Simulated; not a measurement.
# Ca4Hf2, PBE: a self-consistent calculation at fixed positions

Program: an electronic-structure code (development build), plane waves with its own PAW datasets. The cell is a known structure type with other elements put in, at an estimated volume. It was generated, and needn't be a real material.

## Input

Lengths are in Å, energies in eV and positions fractional. Keys for the starting density, mixing and convergence are left out.

```yaml
crystal:
  lattice:
    - [0.0, 4.309012, 4.309012]
    - [4.309012, 0.0, 4.309012]
    - [4.309012, 4.309012, 0.0]
  atoms:
    - { symbol: Ca, position: [0.625, 0.625, 0.625] }
    - { symbol: Ca, position: [0.125, 0.625, 0.625] }
    - { symbol: Ca, position: [0.625, 0.625, 0.125] }
    - { symbol: Ca, position: [0.625, 0.125, 0.625] }
    - { symbol: Hf, position: [0.0, 0.0, 0.0] }
    - { symbol: Hf, position: [0.25, 0.25, 0.25] }
kpoints:
  mp_grid: { grid: [4, 4, 4], shift: [0.0, 0.0, 0.0] }
magnetization:
  spin_polarized: false
scf:
  occupations: { method: fermi_dirac }
  lower_state_search: "off"
hamiltonian:
  pseudopotentials: { kind: paw }
  xc: pbe
basis:
  ecutwfc: 420
```

## Result

- Free energy: -38704.2603 eV per cell, -6450.7100 eV per atom (its zero depends on the PAW datasets)
- Energy extrapolated to zero smearing: -38704.0288 eV per cell
- Valence electrons: 92
- k-points at the start of the run: 8
- Spin: not polarised

Electrons near each atom are the smooth valence density's integral over a sphere (radii in Å: Ca 1.40, Hf 1.40). The spheres may overlap, only waves up to 11 Å⁻¹ are summed, and the values aren't ionic charges.

| Atom | Electrons |
|---|---|
| Ca 1 | 8.68 |
| Ca 2 | 8.68 |
| Ca 3 | 8.68 |
| Ca 4 | 8.68 |
| Hf 5 | 23.66 |
| Hf 6 | 23.66 |

Long-wave Fourier components of the smooth valence density, as its integral over the cell times exp(-iG·r), in electrons:

| h k l | d, Å | Re | Im |
|---|---|---|---|
| 0 0 1 | 4.976 | 11.1 | -11.1 |
| 0 1 0 | 4.976 | 11.1 | -11.1 |
| 1 0 0 | 4.976 | 11.1 | -11.1 |
| 1 1 1 | 4.976 | 11.1 | 11.1 |
| 0 1 -1 | 3.047 | 34.8 | 0.00 |
| 1 0 -1 | 3.047 | 34.8 | 0.00 |
| 1 1 2 | 3.047 | 34.8 | 0.00 |
| 1 2 1 | 3.047 | 34.8 | 0.00 |
| 1 -1 0 | 3.047 | 34.8 | 0.00 |
| 2 1 1 | 3.047 | 34.8 | 0.00 |
| 0 1 2 | 2.598 | 22.5 | 22.5 |
| 0 2 1 | 2.598 | 22.5 | 22.5 |
| 1 0 2 | 2.598 | 22.5 | 22.5 |
| 1 1 -1 | 2.598 | 22.5 | -22.5 |

This state isn't known to be the ground state.
